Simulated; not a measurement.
# Au2Rb2Se2, HSE06: a self-consistent calculation at fixed positions

Program: an electronic-structure code (development build), plane waves with its own PAW datasets. The cell is strained, with displaced atoms. It was generated, and needn't be a real material.

## Input

Lengths are in Å, energies in eV and positions fractional. Keys for the starting density, mixing and convergence are left out.

```yaml
crystal:
  lattice:
    - [3.32691, 4.069022, 0.013164]
    - [3.330047, -4.071576, 0.004455]
    - [-0.01752, -0.007049, -6.581252]
  atoms:
    - { symbol: Au, position: [0.021265, 0.017964, 0.949582] }
    - { symbol: Au, position: [0.981116, 0.989005, 0.530484] }
    - { symbol: Rb, position: [0.357551, 0.652586, 0.741812] }
    - { symbol: Rb, position: [0.63427, 0.309918, 0.219416] }
    - { symbol: Se, position: [0.843685, 0.206069, 0.738866] }
    - { symbol: Se, position: [0.209208, 0.812108, 0.236301] }
kpoints:
  mp_grid: { grid: [2, 2, 2], shift: [0, 0, 0] }
magnetization:
  spin_polarized: false
scf:
  occupations: { method: gaussian, width: 0.0111 }
hamiltonian:
  pseudopotentials: { kind: paw }
  xc: hse06
basis:
  ecutwfc: 420
```

## Result

The hybrid ran on the mesh above. Its free energy and density were then corrected to a 4×4×3 mesh, by adding the change that a PBE run showed between the two meshes.

- Free energy: -43786.1364 eV per cell, -7297.6894 eV per atom (its zero depends on the PAW datasets)
- Valence electrons: 88
- k-points at the start of the run: 8
- Spin: not polarised

Electrons near each atom are the smooth valence density's integral over a sphere (radii in Å: Au 1.40, Rb 1.40, Se 1.40). The spheres may overlap, only waves up to 11 Å⁻¹ are summed, and the values aren't ionic charges.

| Atom | Electrons |
|---|---|
| Au 1 | 18.40 |
| Au 2 | 18.40 |
| Rb 3 | 7.49 |
| Rb 4 | 7.49 |
| Se 5 | 16.62 |
| Se 6 | 15.15 |

Long-wave Fourier components of the smooth valence density, as the integral over the cell of the density times exp(-iG·r), in electrons:

| h k l | d, Å | Re | Im |
|---|---|---|---|
| 0 0 1 | 6.581 | 0.73 | 8.61 |
| 0 1 0 | 5.155 | 34.7 | -1.91 |
| 1 0 0 | 5.151 | 34.5 | -2.40 |
| 1 -1 0 | 4.070 | 6.00 | 2.85 |
| 1 0 -1 | 4.067 | 13.0 | -15.5 |
| 0 1 -1 | 4.064 | -15.3 | -6.54 |
| 0 1 1 | 4.053 | 14.1 | 2.75 |
| 1 0 1 | 4.046 | -15.4 | 6.89 |
| 1 -1 -1 | 3.465 | 24.1 | -12.4 |
| 1 -1 1 | 3.458 | -26.2 | 5.94 |
| 1 1 0 | 3.328 | 56.3 | -4.52 |
| 0 0 2 | 3.291 | -10.1 | -3.09 |
| 1 1 -1 | 2.977 | -3.72 | -10.0 |
| 1 1 1 | 2.964 | 4.20 | 1.23 |

This state isn't known to be the ground state.
